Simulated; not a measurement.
# Ge2O8Cd2Li4, a composed functional: a self-consistent calculation at fixed positions

Program: an electronic-structure code (development build), plane waves with its own PAW datasets. The cell is a known structure type with other elements put in, at an estimated volume, with no exact symmetry. It was generated, and needn't be a real material.

## Input

Lengths are in Å, energies in eV and positions fractional. Keys for the starting density, mixing and convergence are left out.

```yaml
crystal:
  lattice:
    - [6.57661979, -0.04565556, 0.08661697]
    - [-0.0376103, 5.29193351, -0.00981295]
    - [0.06691996, -0.00920302, 4.99309822]
  atoms:
    - { symbol: Ge, position: [0.506437, 0.211802, 0.003386] }
    - { symbol: Ge, position: [0.017527, 0.803359, 0.528575] }
    - { symbol: O, position: [0.49603, 0.22295, 0.361726] }
    - { symbol: O, position: [0.01014, 0.79813, 0.8781] }
    - { symbol: O, position: [0.319677, 0.334612, 0.897589] }
    - { symbol: O, position: [0.222248, 0.677955, 0.392924] }
    - { symbol: O, position: [0.705177, 0.303672, 0.892001] }
    - { symbol: O, position: [0.792023, 0.669147, 0.36358] }
    - { symbol: Cd, position: [0.029677, 0.165613, 0.015273] }
    - { symbol: Cd, position: [0.521426, 0.835908, 0.510424] }
    - { symbol: Li, position: [0.259271, 0.366495, 0.519102] }
    - { symbol: Li, position: [0.217172, 0.671024, 0.03315] }
    - { symbol: Li, position: [0.714649, 0.325251, 0.485063] }
    - { symbol: Li, position: [0.77541, 0.681443, 0.052379] }
    - { symbol: O, position: [0.983365, 0.175096, 0.438475] }
    - { symbol: O, position: [0.507509, 0.837926, 0.902932] }
kpoints:
  mp_grid: { grid: [3, 4, 4], shift: [0.0, 0.5, 0.5] }
magnetization:
  spin_polarized: false
scf:
  occupations: { method: gaussian, width: 0.1414 }
  lower_state_search: "off"
hamiltonian:
  pseudopotentials: { kind: paw }
  xc:
    exchange: { pbe: { weight: 1.0, kappa: 0.969, mu: 0.1257 } }
    correlation: lda
basis:
  ecutwfc: 420
```

## Result

- Free energy: -30401.5991 eV per cell, -1900.0999 eV per atom (its zero depends on the PAW datasets)
- Energy extrapolated to zero smearing: -30401.5991 eV per cell
- Valence electrons: 128
- k-points at the start of the run: 24
- Spin: not polarised

Electrons near each atom are the smooth valence density's integral over a sphere (radii in Å: Ge 1.40, O 0.95, Cd 1.40, Li 1.40). The spheres may overlap, only waves up to 11 Å⁻¹ are summed, and the values aren't ionic charges.

| Atom | Electrons |
|---|---|
| Ge 1 | 16.76 |
| Ge 2 | 14.76 |
| O 3 | 5.82 |
| O 4 | 5.85 |
| O 5 | 6.05 |
| O 6 | 5.91 |
| O 7 | 6.05 |
| O 8 | 5.79 |
| Cd 9 | 18.92 |
| Cd 10 | 19.10 |
| Li 11 | 4.05 |
| Li 12 | 4.33 |
| Li 13 | 4.43 |
| Li 14 | 4.82 |
| O 15 | 5.64 |
| O 16 | 5.70 |

Long-wave Fourier components of the smooth valence density, as the integral over the cell of the density times exp(-iG·r), in electrons:

| h k l | d, Å | Re | Im |
|---|---|---|---|
| 1 0 0 | 6.574 | -1.71 | -1.18 |
| 0 1 0 | 5.292 | 17.6 | -0.66 |
| 0 0 1 | 4.992 | 0.61 | -0.02 |
| 1 -1 0 | 4.151 | 2.77 | -0.93 |
| 1 1 0 | 4.094 | 0.32 | 2.37 |
| 1 0 1 | 4.027 | 5.23 | -4.74 |
| 1 0 -1 | 3.926 | 3.18 | -1.25 |
| 0 1 -1 | 3.637 | 2.65 | -40.1 |
| 0 1 1 | 3.625 | -2.53 | -35.2 |
| 2 0 0 | 3.287 | 42.2 | -10.6 |
| 1 -1 1 | 3.222 | 9.23 | -5.01 |
| 1 1 1 | 3.187 | 3.18 | 2.30 |
| 1 -1 -1 | 3.161 | 9.50 | -3.81 |
| 1 1 -1 | 3.144 | 7.28 | -0.95 |

This state isn't known to be the ground state.
